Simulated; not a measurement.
# Cu4Cl4O2, r2SCAN: a self-consistent calculation at fixed positions

Program: an electronic-structure code (development build), plane waves with its own PAW datasets. The cell is a slab in vacuum. It was generated, and needn't be a real material.

## Input

Lengths are in Å, energies in eV and positions fractional. Keys for the starting density, mixing and convergence are left out.

```yaml
crystal:
  lattice:
    - [5.977413, 0.0, 0.0]
    - [1.479412, -5.744253, 0.0]
    - [0.0, 0.0, 21.25061017]
  atoms:
    - { symbol: Cu, position: [0.15392, 0.847416, 0.54513821], spin: 1.0 }
    - { symbol: Cu, position: [0.149641, 0.352722, 0.5431897], spin: 1.0 }
    - { symbol: Cu, position: [0.898454, 0.601845, 0.43129451], spin: 1.0 }
    - { symbol: Cu, position: [0.405499, 0.59924, 0.43363707], spin: 1.0 }
    - { symbol: Cl, position: [0.150752, 0.097784, 0.466477] }
    - { symbol: Cl, position: [0.651703, 0.602022, 0.51339279] }
    - { symbol: Cl, position: [0.647774, 0.101862, 0.39998852] }
    - { symbol: Cl, position: [0.651843, 0.094878, 0.57749086] }
    - { symbol: O, position: [0.155946, 0.098915, 0.60001149] }
    - { symbol: O, position: [0.15662, 0.594442, 0.48862595] }
kpoints:
  mp_grid: { grid: [3, 3, 1], shift: [0.0, 0.0, 0.0] }
magnetization:
  spin_polarized: true
scf:
  occupations: { method: fermi_dirac }
hamiltonian:
  pseudopotentials: { kind: paw }
  xc: r2scan
efield:
  axis: 3
  dipole_correction: true
  amplitude: 0.109
basis:
  ecutwfc: 500
```

## Result

- Free energy: -31991.1397 eV per cell, -3199.1140 eV per atom (its zero depends on the PAW datasets)
- Energy extrapolated to zero smearing: -31991.0504 eV per cell
- Valence electrons: 116
- k-points at the start of the run: 5
- Spin: collinear
- Total spin moment of the cell: about 3.9 μB

Electrons near each atom are the smooth valence density's integral over a sphere (radii in Å: Cu 1.40, Cl 1.28, O 0.95). The spheres may overlap, only waves up to 11 Å⁻¹ are summed, and the values aren't ionic charges. The spin moments are the program's own, from other spheres that don't overlap.

| Atom | Electrons | Spin moment, μB |
|---|---|---|
| Cu 1 | 18.70 | 0.52 |
| Cu 2 | 18.80 | 0.52 |
| Cu 3 | 18.25 | 0.26 |
| Cu 4 | 18.38 | 0.29 |
| Cl 5 | 6.27 | 0.21 |
| Cl 6 | 6.23 | 0.12 |
| Cl 7 | 6.09 | 0.09 |
| Cl 8 | 6.02 | 0.46 |
| O 9 | 5.41 | 0.89 |
| O 10 | 5.73 | 0.26 |

Long-wave Fourier components of the smooth valence density, as the integral over the cell of the density times exp(-iG·r), in electrons:

| h k l | d, Å | Re | Im |
|---|---|---|---|
| 0 0 1 | 21.251 | -107 | -3.79 |
| 0 0 2 | 10.625 | 81.7 | 5.96 |
| 0 0 3 | 7.083 | -48.1 | -5.51 |
| 1 0 0 | 5.788 | 18.7 | -27.1 |
| 0 1 0 | 5.744 | -18.4 | 13.7 |
| 1 0 1 | 5.585 | -8.66 | 33.1 |
| 1 0 -1 | 5.585 | -27.9 | 20.0 |
| 0 1 1 | 5.545 | 27.1 | -1.16 |
| 0 1 -1 | 5.545 | 9.82 | -26.0 |
| 0 0 4 | 5.313 | 14.4 | 2.32 |
| 1 0 2 | 5.083 | 0.15 | -36.3 |
| 1 0 -2 | 5.083 | 33.7 | -13.3 |
| 0 1 2 | 5.053 | -33.4 | -9.24 |
| 0 1 -2 | 5.053 | -2.51 | 35.1 |

This state isn't known to be the ground state.
